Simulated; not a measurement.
# Cl8Zr4, r2SCAN: a self-consistent calculation at fixed positions

Program: an electronic-structure code (development build), plane waves with its own PAW datasets. The cell is a known structure type with other elements put in, at an estimated volume. It was generated, and needn't be a real material.

## Input

Lengths are in Å, energies in eV and positions fractional. Keys for the starting density, mixing and convergence are left out.

```yaml
crystal:
  lattice:
    - [3.254886, 0.0, 0.0]
    - [0.0, 5.938285, 0.0]
    - [0.0, 0.0, 12.94061]
  atoms:
    - { symbol: Cl, position: [0.0, 0.2226, 0.8567] }
    - { symbol: Cl, position: [0.5, 0.7774, 0.3567] }
    - { symbol: Zr, position: [0.0, 0.4922, 0.0066] }
    - { symbol: Zr, position: [0.5, 0.5078, 0.5066] }
    - { symbol: Cl, position: [0.0, 0.8824, 0.1135] }
    - { symbol: Cl, position: [0.5, 0.1176, 0.6135] }
    - { symbol: Cl, position: [0.0, 0.6161, 0.651] }
    - { symbol: Cl, position: [0.5, 0.3839, 0.151] }
    - { symbol: Cl, position: [0.0, 0.2745, 0.3945] }
    - { symbol: Cl, position: [0.5, 0.7255, 0.8945] }
    - { symbol: Zr, position: [0.0, 0.8849, 0.5] }
    - { symbol: Zr, position: [0.5, 0.1151, 0.0] }
kpoints:
  mp_grid: { grid: [6, 3, 2], shift: [0.5, 0.5, 0.0] }
magnetization:
  spin_polarized: false
scf:
  occupations: { method: fermi_dirac, width: 0.0743 }
  lower_state_search: "off"
hamiltonian:
  pseudopotentials: { kind: paw }
  xc: r2scan
basis:
  ecutwfc: 500
```

## Result

- Free energy: -25470.1894 eV per cell, -2122.5158 eV per atom (its zero depends on the PAW datasets)
- Energy extrapolated to zero smearing: -25470.1872 eV per cell
- Valence electrons: 104
- k-points at the start of the run: 12
- Spin: not polarised

Electrons near each atom are the smooth valence density's integral over a sphere (radii in Å: Cl 1.28, Zr 1.40). The spheres may overlap, only waves up to 11 Å⁻¹ are summed, and the values aren't ionic charges.

| Atom | Electrons |
|---|---|
| Cl 1 | 6.37 |
| Cl 2 | 6.37 |
| Zr 3 | 10.34 |
| Zr 4 | 10.34 |
| Cl 5 | 6.34 |
| Cl 6 | 6.34 |
| Cl 7 | 6.36 |
| Cl 8 | 6.36 |
| Cl 9 | 6.35 |
| Cl 10 | 6.35 |
| Zr 11 | 10.34 |
| Zr 12 | 10.34 |

Long-wave Fourier components of the smooth valence density, as the integral over the cell of the density times exp(-iG·r), in electrons:

| h k l | d, Å | Re | Im |
|---|---|---|---|
| 0 0 2 | 6.470 | 38.0 | -1.58 |
| 0 1 0 | 5.938 | -4.76 | 0.00 |
| 0 1 1 | 5.397 | 0.64 | -10.2 |
| 0 1 -1 | 5.397 | -0.64 | -10.2 |
| 0 1 2 | 4.375 | -1.49 | 1.20 |
| 0 1 -2 | 4.375 | -1.49 | -1.20 |
| 0 1 3 | 3.490 | -1.05 | -3.87 |
| 0 1 -3 | 3.490 | 1.05 | -3.87 |
| 0 0 4 | 3.235 | -1.13 | 0.54 |
| 1 0 1 | 3.157 | 0.03 | 1.84 |
| 1 0 -1 | 3.157 | 0.03 | -1.84 |
| 0 2 0 | 2.969 | 1.14 | 0.00 |
| 0 2 1 | 2.894 | 12.7 | -4.03 |
| 0 2 -1 | 2.894 | -12.7 | -4.03 |

This state isn't known to be the ground state.
